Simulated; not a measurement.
# SiNbSn, PBE: a self-consistent calculation at fixed positions

Program: an electronic-structure code (development build), plane waves with its own PAW datasets. The cell is a known structure type with other elements put in, then strained and with its atoms displaced. It was generated, and needn't be a real material.

## Input

Lengths are in Å, energies in eV and positions fractional. Keys for the starting density, mixing and convergence are left out.

```yaml
crystal:
  lattice:
    - [-0.011939, 3.02453, 2.989232]
    - [2.997872, -0.054033, 3.031326]
    - [2.945756, 3.014508, -0.001917]
  atoms:
    - { symbol: Si, position: [0.433225, 0.519708, 0.519305] }
    - { symbol: Nb, position: [0.973706, 0.979689, 0.045672] }
    - { symbol: Sn, position: [0.273775, 0.2333, 0.262393] }
kpoints:
  mp_grid: { grid: [5, 5, 5], shift: [0.0, 0.0, 0.0] }
magnetization:
  spin_polarized: false
scf:
  occupations: { method: fermi_dirac }
  lower_state_search: "off"
hamiltonian:
  pseudopotentials: { kind: paw }
  xc: pbe
basis:
  ecutwfc: 420
```

## Result

- Free energy: -11208.1266 eV per cell, -3736.0422 eV per atom (its zero depends on the PAW datasets)
- Energy extrapolated to zero smearing: -11208.0639 eV per cell
- Valence electrons: 31
- k-points at the start of the run: 63
- Spin: not polarised

Electrons near each atom are the smooth valence density's integral over a sphere (radii in Å: Si 1.40, Nb 1.40, Sn 1.40). The spheres may overlap, only waves up to 11 Å⁻¹ are summed, and the values aren't ionic charges.

| Atom | Electrons |
|---|---|
| Si 1 | 3.52 |
| Nb 2 | 11.68 |
| Sn 3 | 13.02 |

Long-wave Fourier components of the smooth valence density, as its integral over the cell times exp(-iG·r), in electrons:

| h k l | d, Å | Re | Im |
|---|---|---|---|
| 0 1 0 | 3.534 | 7.39 | -7.97 |
| 1 0 0 | 3.469 | 5.03 | -8.40 |
| 0 0 1 | 3.453 | 5.36 | -11.2 |
| 1 1 1 | 3.451 | 7.53 | 8.81 |
| 1 0 1 | 3.046 | -0.14 | 1.37 |
| 1 1 0 | 3.011 | -0.62 | 2.69 |
| 0 1 1 | 2.977 | -0.43 | -1.57 |
| 0 1 -1 | 2.157 | 9.77 | 2.78 |
| 1 -1 0 | 2.152 | 9.87 | -1.21 |
| 1 2 1 | 2.131 | 9.97 | 0.47 |
| 2 1 1 | 2.126 | 9.61 | -0.75 |
| 1 1 2 | 2.107 | 9.58 | -2.25 |
| 1 0 -1 | 2.103 | 9.32 | 1.44 |
| 1 -1 1 | 1.851 | 1.62 | -5.04 |

This state isn't known to be the ground state.
